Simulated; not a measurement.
# Fe4B3C, r2SCAN with spin-orbit coupling: a self-consistent calculation at fixed positions

Program: an electronic-structure code (development build), plane waves with its own PAW datasets. The cell is a crystal's, with a point defect. It was generated, and needn't be a real material.

## Input

Lengths are in Å, energies in eV and positions fractional. Keys for the starting density, mixing and convergence are left out.

```yaml
crystal:
  lattice:
    - [5.708582, 0.006652, 0.049993]
    - [0.003564, 3.049206, 0.025025]
    - [0.036886, 0.034459, 4.190649]
  atoms:
    - { symbol: Fe, position: [0.176143, 0.26213, 0.109219], spin: 4, spin_axis: [-0.27787, -0.62104, -0.73287] }
    - { symbol: Fe, position: [0.349849, 0.750142, 0.593439], spin: 4, spin_axis: [-0.27787, -0.62104, -0.73287] }
    - { symbol: Fe, position: [0.708423, 0.32611, 0.393937], spin: 4, spin_axis: [-0.27787, -0.62104, -0.73287] }
    - { symbol: Fe, position: [0.832012, 0.747773, 0.859791], spin: 4, spin_axis: [-0.27787, -0.62104, -0.73287] }
    - { symbol: B, position: [0.030994, 0.19275, 0.58805] }
    - { symbol: B, position: [0.480922, 0.707153, 0.101878] }
    - { symbol: C, position: [0.546552, 0.250472, 0.865231] }
    - { symbol: B, position: [0.952612, 0.768387, 0.36439] }
kpoints:
  mp_grid: { grid: [3, 6, 4], shift: [0.0, 0.5, 0.5] }
magnetization:
  noncollinear: true
  spin_orbit: true
scf:
  occupations: { method: fermi_dirac }
hamiltonian:
  pseudopotentials: { kind: paw_fr }
  xc: r2scan
basis:
  ecutwfc: 500
```

## Result

- Free energy: -18658.3118 eV per cell, -2332.2890 eV per atom (its zero depends on the PAW datasets)
- Energy extrapolated to zero smearing: -18658.2407 eV per cell
- Valence electrons: 77
- k-points at the start of the run: 72
- Spin: spinor wavefunctions
- Total spin moment of the cell: about (-2.7, -6.0, -7.0) μB

Electrons near each atom are the smooth valence density's integral over a sphere (radii in Å: Fe 1.40, B 1.15, C 1.06). The spheres may overlap, only waves up to 11 Å⁻¹ are summed, and the values aren't ionic charges. The spin moments are the program's own, under a smooth weight round each atom that overlaps its neighbours', so an atom can show some of a neighbour's spin and they needn't add up to the total.

| Atom | Electrons | Spin moment (x, y, z), μB |
|---|---|---|
| Fe 1 | 15.91 | -0.68, -1.51, -1.79 |
| Fe 2 | 15.86 | -0.71, -1.58, -1.87 |
| Fe 3 | 16.37 | -0.59, -1.33, -1.57 |
| Fe 4 | 16.15 | -0.68, -1.52, -1.79 |
| B 5 | 3.25 | -0.02, -0.04, -0.05 |
| B 6 | 3.08 | -0.03, -0.06, -0.07 |
| C 7 | 3.83 | -0.06, -0.13, -0.15 |
| B 8 | 3.34 | -0.03, -0.08, -0.09 |

Long-wave Fourier components of the smooth valence density, as its integral over the cell times exp(-iG·r), in electrons:

| h k l | d, Å | Re | Im |
|---|---|---|---|
| 1 0 0 | 5.708 | 0.44 | 2.85 |
| 0 0 1 | 4.190 | -2.29 | 1.52 |
| 1 0 1 | 3.406 | 8.68 | -4.54 |
| 1 0 -1 | 3.350 | 13.6 | -0.43 |
| 0 1 0 | 3.049 | -6.10 | 0.42 |
| 2 0 0 | 2.854 | -20.1 | 5.02 |
| 1 1 0 | 2.692 | 0.91 | -6.64 |
| 1 -1 0 | 2.687 | 2.57 | -1.79 |
| 0 1 1 | 2.485 | -19.8 | 0.51 |
| 0 1 -1 | 2.446 | 24.3 | -6.53 |
| 2 0 1 | 2.378 | -16.2 | -1.34 |
| 2 0 -1 | 2.340 | 19.8 | -8.89 |
| 1 1 1 | 2.288 | -29.8 | 5.05 |
| 1 -1 -1 | 2.268 | 21.9 | -0.13 |

This state isn't known to be the ground state.
